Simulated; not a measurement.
# Co4S16Ni8Ge4, r2SCAN: a self-consistent calculation at fixed positions

Program: an electronic-structure code (development build), plane waves with its own PAW datasets. The cell is disordered. It was generated, and needn't be a real material.

## Input

Lengths are in Å, energies in eV and positions fractional. Keys for the starting density, mixing and convergence are left out.

```yaml
crystal:
  lattice:
    - [7.444201, -0.28786, 0.786182]
    - [0.207786, 9.080015, -1.120541]
    - [0.901788, 0.808255, 8.66601]
  atoms:
    - { symbol: Co, position: [0.350063, 0.134006, 0.75819] }
    - { symbol: Co, position: [0.826467, 0.742462, 0.655573] }
    - { symbol: Co, position: [0.068874, 0.263669, 0.280316] }
    - { symbol: Co, position: [0.264854, 0.73065, 0.441849] }
    - { symbol: S, position: [0.945357, 0.146716, 0.780378] }
    - { symbol: S, position: [0.684961, 0.965677, 0.036252] }
    - { symbol: S, position: [0.221182, 0.185095, 0.508932] }
    - { symbol: S, position: [0.238966, 0.986087, 0.303666] }
    - { symbol: S, position: [0.873861, 0.320622, 0.065505] }
    - { symbol: S, position: [0.568884, 0.736019, 0.904324] }
    - { symbol: S, position: [0.989874, 0.551146, 0.944748] }
    - { symbol: S, position: [0.790173, 0.91752, 0.425608] }
    - { symbol: S, position: [0.701848, 0.125259, 0.622221] }
    - { symbol: S, position: [0.245627, 0.447108, 0.438848] }
    - { symbol: S, position: [0.147983, 0.945158, 0.629569] }
    - { symbol: S, position: [0.688206, 0.483268, 0.875378] }
    - { symbol: S, position: [0.453303, 0.78927, 0.179813] }
    - { symbol: S, position: [0.760802, 0.124583, 0.255708] }
    - { symbol: S, position: [0.967879, 0.851945, 0.876535] }
    - { symbol: S, position: [0.272001, 0.305553, 0.995582] }
    - { symbol: Ni, position: [0.78582, 0.721288, 0.125879] }
    - { symbol: Ni, position: [0.504379, 0.878298, 0.660806] }
    - { symbol: Ni, position: [0.514578, 0.468321, 0.6373] }
    - { symbol: Ni, position: [0.449888, 0.248598, 0.246542] }
    - { symbol: Ni, position: [0.934467, 0.654373, 0.361947] }
    - { symbol: Ni, position: [0.243057, 0.671181, 0.748556] }
    - { symbol: Ni, position: [0.888668, 0.444382, 0.588072] }
    - { symbol: Ni, position: [0.60985, 0.210139, 0.931696] }
    - { symbol: Ge, position: [0.160583, 0.377941, 0.736484] }
    - { symbol: Ge, position: [0.204356, 0.532099, 0.158501] }
    - { symbol: Ge, position: [0.05278, 0.077167, 0.033727] }
    - { symbol: Ge, position: [0.151023, 0.807603, 0.08814] }
kpoints:
  mp_grid: { grid: [3, 2, 2], shift: [0.0, 0.0, 0.5] }
magnetization:
  spin_polarized: false
scf:
  occupations: { method: gaussian, width: 0.1912 }
  lower_state_search: "off"
hamiltonian:
  pseudopotentials: { kind: paw }
  xc: r2scan
basis:
  ecutwfc: 500
```

## Result

- Free energy: -98964.8939 eV per cell, -3092.6529 eV per atom (its zero depends on the PAW datasets)
- Energy extrapolated to zero smearing: -98964.5377 eV per cell
- Valence electrons: 364
- k-points at the start of the run: 6
- Spin: not polarised

Electrons near each atom are the smooth valence density's integral over a sphere (radii in Å: Co 1.39, S 1.32, Ni 1.38, Ge 1.40). The spheres may overlap, only waves up to 11 Å⁻¹ are summed, and the values aren't ionic charges.

| Atom | Electrons |
|---|---|
| Co 1 | 16.23 |
| Co 2 | 16.09 |
| Co 3 | 16.19 |
| Co 4 | 16.16 |
| S 5 | 5.20 |
| S 6 | 5.20 |
| S 7 | 5.28 |
| S 8 | 5.14 |
| S 9 | 5.22 |
| S 10 | 5.16 |
| S 11 | 5.31 |
| S 12 | 5.08 |
| S 13 | 5.07 |
| S 14 | 5.21 |
| S 15 | 5.17 |
| S 16 | 5.12 |
| S 17 | 5.27 |
| S 18 | 5.19 |
| S 19 | 5.32 |
| S 20 | 5.29 |
| Ni 21 | 17.28 |
| Ni 22 | 17.12 |
| Ni 23 | 16.99 |
| Ni 24 | 17.03 |
| Ni 25 | 17.22 |
| Ni 26 | 17.19 |
| Ni 27 | 17.10 |
| Ni 28 | 17.20 |
| Ge 29 | 12.83 |
| Ge 30 | 12.71 |
| Ge 31 | 12.80 |
| Ge 32 | 12.79 |

Long-wave Fourier components of the smooth valence density, as its integral over the cell times exp(-iG·r), in electrons:

| h k l | d, Å | Re | Im |
|---|---|---|---|
| 0 1 0 | 9.145 | -18.9 | 12.5 |
| 0 0 1 | 8.566 | -3.36 | 21.6 |
| 1 0 0 | 7.333 | 20.1 | -26.9 |
| 0 1 -1 | 6.322 | 26.4 | -16.4 |
| 1 0 1 | 6.228 | -3.04 | -23.9 |
| 0 1 1 | 6.184 | 22.1 | -22.8 |
| 1 -1 0 | 5.788 | -9.20 | -16.4 |
| 1 1 0 | 5.657 | -32.3 | 23.8 |
| 1 -1 1 | 5.236 | 10.2 | -11.8 |
| 1 0 -1 | 5.086 | 6.35 | 41.6 |
| 1 1 1 | 5.064 | 28.2 | 19.5 |
| 0 2 0 | 4.573 | -62.4 | -15.9 |
| 1 -1 -1 | 4.451 | 14.1 | 5.38 |
| 1 1 -1 | 4.439 | -0.37 | 12.4 |

This state isn't known to be the ground state.
